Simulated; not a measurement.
# Sr2F12Pb2, PBE: a self-consistent calculation at fixed positions

Program: an electronic-structure code (development build), plane waves with its own PAW datasets. The cell matches entry 1537424 of the Crystallography Open Database, at 0.974 times its volume per atom.

## Input

Lengths are in Å, energies in eV and positions fractional. Keys for the starting density, mixing and convergence are left out.

```yaml
crystal:
  lattice:
    - [5.164748, 0.0, 0.0]
    - [0.0, 5.164748, 0.0]
    - [0.0, 0.0, 8.882178]
  atoms:
    - { symbol: Sr, position: [0.0, 0.0, 0.0] }
    - { symbol: Sr, position: [0.0, 0.0, 0.5] }
    - { symbol: F, position: [0.196, 0.196, 0.25] }
    - { symbol: F, position: [0.804, 0.196, 0.75] }
    - { symbol: F, position: [0.804, 0.804, 0.25] }
    - { symbol: F, position: [0.196, 0.804, 0.75] }
    - { symbol: F, position: [0.804, 0.804, 0.75] }
    - { symbol: F, position: [0.196, 0.804, 0.25] }
    - { symbol: F, position: [0.196, 0.196, 0.75] }
    - { symbol: F, position: [0.804, 0.196, 0.25] }
    - { symbol: F, position: [0.0, 0.5, 0.5] }
    - { symbol: F, position: [0.5, 0.0, 0.0] }
    - { symbol: F, position: [0.5, 0.5, 0.0] }
    - { symbol: F, position: [0.5, 0.5, 0.5] }
    - { symbol: Pb, position: [0.5, 0.5, 0.25] }
    - { symbol: Pb, position: [0.5, 0.5, 0.75] }
kpoints:
  mp_grid: { grid: [4, 4, 2], shift: [0.0, 0.0, 0.0] }
magnetization:
  spin_polarized: false
scf:
  occupations: { method: cold, width: 0.0856 }
  lower_state_search: "off"
hamiltonian:
  pseudopotentials: { kind: paw }
  xc: pbe
basis:
  ecutwfc: 420
```

## Result

- Free energy: -40603.2511 eV per cell, -2537.7032 eV per atom (its zero depends on the PAW datasets)
- Energy extrapolated to zero smearing: -40603.2618 eV per cell
- Valence electrons: 132
- k-points at the start of the run: 12
- Spin: not polarised

Electrons near each atom are the smooth valence density's integral over a sphere (radii in Å: Sr 1.40, F 0.96, Pb 1.40). The spheres may overlap, only waves up to 11 Å⁻¹ are summed, and the values aren't ionic charges.

| Atom | Electrons |
|---|---|
| Sr 1 | 7.97 |
| Sr 2 | 7.97 |
| F 3 | 6.66 |
| F 4 | 6.66 |
| F 5 | 6.66 |
| F 6 | 6.66 |
| F 7 | 6.66 |
| F 8 | 6.66 |
| F 9 | 6.66 |
| F 10 | 6.66 |
| F 11 | 6.65 |
| F 12 | 6.65 |
| F 13 | 6.68 |
| F 14 | 6.68 |
| Pb 15 | 11.83 |
| Pb 16 | 11.83 |

Long-wave Fourier components of the smooth valence density, as the integral over the cell of the density times exp(-iG·r), in electrons:

| h k l | d, Å | Re | Im |
|---|---|---|---|
| 0 1 0 | 5.165 | -2.67 | 0.00 |
| 1 0 0 | 5.165 | -2.67 | 0.00 |
| 0 1 1 | 4.465 | 13.2 | 0.00 |
| 0 1 -1 | 4.465 | 13.2 | 0.00 |
| 1 0 1 | 4.465 | -13.2 | 0.00 |
| 1 0 -1 | 4.465 | -13.2 | 0.00 |
| 0 0 2 | 4.441 | -31.9 | 0.00 |
| 1 1 0 | 3.652 | 33.7 | 0.00 |
| 1 -1 0 | 3.652 | 33.7 | 0.00 |
| 0 1 2 | 3.367 | 0.07 | 0.00 |
| 0 1 -2 | 3.367 | 0.07 | 0.00 |
| 1 0 2 | 3.367 | 0.07 | 0.00 |
| 1 0 -2 | 3.367 | 0.07 | 0.00 |
| 1 1 2 | 2.821 | -9.76 | 0.00 |

This state isn't known to be the ground state.
